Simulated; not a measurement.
# NbTe3, BLYP: a self-consistent calculation at fixed positions

Program: an electronic-structure code (development build), plane waves with its own PAW datasets. The cell is a known structure type with other elements put in, at an estimated volume. It was generated, and needn't be a real material.

## Input

Lengths are in Å, energies in eV and positions fractional. Keys for the starting density, mixing and convergence are left out.

```yaml
crystal:
  lattice:
    - [4.8900886, 0.0, 0.0]
    - [0.0, 4.8900886, 0.0]
    - [0.0, 0.0, 4.8900886]
  atoms:
    - { symbol: Nb, position: [0.0, 0.0, 0.0] }
    - { symbol: Te, position: [0.0, 0.5, 0.5] }
    - { symbol: Te, position: [0.5, 0.0, 0.5] }
    - { symbol: Te, position: [0.5, 0.5, 0.0] }
kpoints:
  mp_grid: { grid: [4, 4, 4], shift: [0.0, 0.0, 0.0] }
magnetization:
  spin_polarized: false
scf:
  occupations: { method: gaussian, width: 0.0136 }
  lower_state_search: "off"
hamiltonian:
  pseudopotentials: { kind: paw }
  xc: blyp
basis:
  ecutwfc: 420
```

## Result

- Free energy: -25553.1769 eV per cell, -6388.2942 eV per atom (its zero depends on the PAW datasets)
- Energy extrapolated to zero smearing: -25553.1759 eV per cell
- Valence electrons: 61
- k-points at the start of the run: 10
- Spin: not polarised

Electrons near each atom are the smooth valence density's integral over a sphere (radii in Å: Nb 1.40, Te 1.40). The spheres may overlap, only waves up to 11 Å⁻¹ are summed, and the values aren't ionic charges.

| Atom | Electrons |
|---|---|
| Nb 1 | 10.92 |
| Te 2 | 13.98 |
| Te 3 | 13.98 |
| Te 4 | 13.98 |

Long-wave Fourier components of the smooth valence density, as its integral over the cell times exp(-iG·r), in electrons:

| h k l | d, Å | Re | Im |
|---|---|---|---|
| 0 0 1 | 4.890 | -2.89 | 0.00 |
| 0 1 0 | 4.890 | -2.89 | 0.00 |
| 1 0 0 | 4.890 | -2.89 | 0.00 |
| 0 1 1 | 3.458 | -2.81 | 0.00 |
| 0 1 -1 | 3.458 | -2.81 | 0.00 |
| 1 0 1 | 3.458 | -2.81 | 0.00 |
| 1 0 -1 | 3.458 | -2.81 | 0.00 |
| 1 1 0 | 3.458 | -2.81 | 0.00 |
| 1 -1 0 | 3.458 | -2.81 | 0.00 |
| 1 1 1 | 2.823 | 32.9 | 0.00 |
| 1 1 -1 | 2.823 | 32.9 | 0.00 |
| 1 -1 1 | 2.823 | 32.9 | 0.00 |
| 1 -1 -1 | 2.823 | 32.9 | 0.00 |
| 0 0 2 | 2.445 | 28.2 | 0.00 |

This state isn't known to be the ground state.
